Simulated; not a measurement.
# Sb3SmK2Sn2, r2SCAN: a self-consistent calculation at fixed positions

Program: an electronic-structure code (development build), plane waves with its own PAW datasets. The cell is a stack of two films. It was generated, and needn't be a real material.

## Input

Lengths are in Å, energies in eV and positions fractional. Keys for the starting density, mixing and convergence are left out.

```yaml
crystal:
  lattice:
    - [4.360004, -0.076866, -0.076005]
    - [2.113434, 3.756324, -0.019765]
    - [-0.302683, 0.083866, 17.813471]
  atoms:
    - { symbol: Sb, position: [0.238525, 0.266002, 0.04871] }
    - { symbol: Sm, position: [0.894844, 0.918038, 0.15805], spin: 5.0 }
    - { symbol: K, position: [0.801374, 0.157813, 0.900755] }
    - { symbol: K, position: [0.161244, 0.484937, 0.531596] }
    - { symbol: Sn, position: [0.483555, 0.82581, 0.378608] }
    - { symbol: Sn, position: [0.483137, 0.767593, 0.75153] }
    - { symbol: Sb, position: [0.889802, 0.095707, 0.682475] }
    - { symbol: Sb, position: [0.169021, 0.489419, 0.301899] }
kpoints:
  mp_grid: { grid: [5, 5, 1], shift: [0.0, 0.5, 0.0] }
magnetization:
  spin_polarized: true
scf:
  occupations: { method: fermi_dirac }
hamiltonian:
  pseudopotentials: { kind: paw }
  xc: r2scan
basis:
  ecutwfc: 500
```

## Result

- Free energy: -42920.7748 eV per cell, -5365.0968 eV per atom (its zero depends on the PAW datasets)
- Energy extrapolated to zero smearing: -42920.7069 eV per cell
- Valence electrons: 107
- k-points at the start of the run: 13
- Spin: collinear
- Total spin moment of the cell: about 6.0 μB

Electrons near each atom are the smooth valence density's integral over a sphere (radii in Å: Sb 1.40, Sm 1.40, K 1.40, Sn 1.40). The spheres may overlap, only waves up to 11 Å⁻¹ are summed, and the values aren't ionic charges. The spin moments are the program's own, from other spheres that don't overlap.

| Atom | Electrons | Spin moment, μB |
|---|---|---|
| Sb 1 | 13.13 | 0.10 |
| Sm 2 | 13.71 | 5.66 |
| K 3 | 7.84 | 0.00 |
| K 4 | 7.82 | 0.00 |
| Sn 5 | 12.24 | 0.00 |
| Sn 6 | 12.32 | 0.00 |
| Sb 7 | 13.24 | 0.00 |
| Sb 8 | 13.22 | -0.01 |

Long-wave Fourier components of the smooth valence density, as its integral over the cell times exp(-iG·r), in electrons:

| h k l | d, Å | Re | Im |
|---|---|---|---|
| 0 0 1 | 17.805 | 0.59 | -6.95 |
| 0 0 2 | 8.902 | -16.9 | -5.67 |
| 0 0 3 | 5.935 | 17.0 | -18.7 |
| 0 0 4 | 4.451 | -3.01 | -2.29 |
| 1 0 0 | 3.836 | 8.15 | -7.98 |
| 0 1 0 | 3.793 | 9.15 | 0.71 |
| 1 0 -1 | 3.777 | 20.3 | 9.89 |
| 1 0 1 | 3.724 | -9.16 | -2.04 |
| 1 1 0 | 3.722 | -3.25 | 7.29 |
| 0 1 1 | 3.716 | 14.2 | -4.76 |
| 0 1 -1 | 3.703 | 3.72 | -23.3 |
| 1 1 -1 | 3.662 | -16.7 | -14.3 |
| 1 1 1 | 3.625 | 17.4 | 24.6 |
| 1 0 -2 | 3.568 | -3.51 | 9.75 |

This state isn't known to be the ground state. An open f shell has many self-consistent states, and a run often ends in a higher one.
